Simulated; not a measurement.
# Ni2P4, CAM-B3LYP: a self-consistent calculation at fixed positions

Program: an electronic-structure code (development build), plane waves with its own PAW datasets. The cell is a known structure type with other elements put in, at an estimated volume. It was generated, and needn't be a real material.

## Input

Lengths are in Å, energies in eV and positions fractional. Keys for the starting density, mixing and convergence are left out.

```yaml
crystal:
  lattice:
    - [5.005147, 0.0, 0.0]
    - [0.0, 5.725189, 0.0]
    - [0.0, 0.0, 2.786475]
  atoms:
    - { symbol: Ni, position: [0.0, 0.0, 0.0] }
    - { symbol: Ni, position: [0.5, 0.5, 0.5] }
    - { symbol: P, position: [0.1701, 0.3671, 0.0] }
    - { symbol: P, position: [0.8299, 0.6329, 0.0] }
    - { symbol: P, position: [0.6701, 0.1329, 0.5] }
    - { symbol: P, position: [0.3299, 0.8671, 0.5] }
kpoints:
  mp_grid: { grid: [3, 2, 5], shift: [0, 0, 0] }
magnetization:
  spin_polarized: false
scf:
  occupations: { method: fermi_dirac, width: 0.0392 }
hamiltonian:
  pseudopotentials: { kind: paw }
  xc: cam_b3lyp
basis:
  ecutwfc: 420
```

## Result

The hybrid ran on the mesh above. Its free energy and density were then corrected to a 4×3×6 mesh, by adding the change that a BLYP run showed between the two meshes.

- Free energy: -14732.8919 eV per cell, -2455.4820 eV per atom (its zero depends on the PAW datasets)
- Valence electrons: 56
- k-points at the start of the run: 12
- Spin: not polarised

Electrons near each atom are the smooth valence density's integral over a sphere (radii in Å: Ni 1.38, P 1.39). The spheres may overlap, only waves up to 11 Å⁻¹ are summed, and the values aren't ionic charges.

| Atom | Electrons |
|---|---|
| Ni 1 | 18.37 |
| Ni 2 | 18.37 |
| P 3 | 4.76 |
| P 4 | 4.76 |
| P 5 | 4.76 |
| P 6 | 4.76 |

Long-wave Fourier components of the smooth valence density, as the integral over the cell of the density times exp(-iG·r), in electrons:

| h k l | d, Å | Re | Im |
|---|---|---|---|
| 1 1 0 | 3.768 | 26.7 | 0.00 |
| 1 -1 0 | 3.768 | 26.7 | 0.00 |
| 0 2 0 | 2.863 | 26.1 | 0.00 |
| 0 1 1 | 2.506 | 21.8 | 0.00 |
| 0 1 -1 | 2.506 | 21.8 | 0.00 |
| 2 0 0 | 2.503 | 22.4 | 0.00 |
| 1 2 0 | 2.485 | 3.60 | 0.00 |
| 1 -2 0 | 2.485 | -3.60 | 0.00 |
| 1 0 1 | 2.435 | 26.2 | 0.00 |
| 1 0 -1 | 2.435 | 26.2 | 0.00 |
| 2 1 0 | 2.293 | -1.97 | 0.00 |
| 2 -1 0 | 2.293 | 1.97 | 0.00 |
| 1 1 1 | 2.240 | -1.80 | 0.00 |
| 1 1 -1 | 2.240 | -1.80 | 0.00 |

This state isn't known to be the ground state. Spin polarisation was switched off, and a magnetic state may lie much lower.
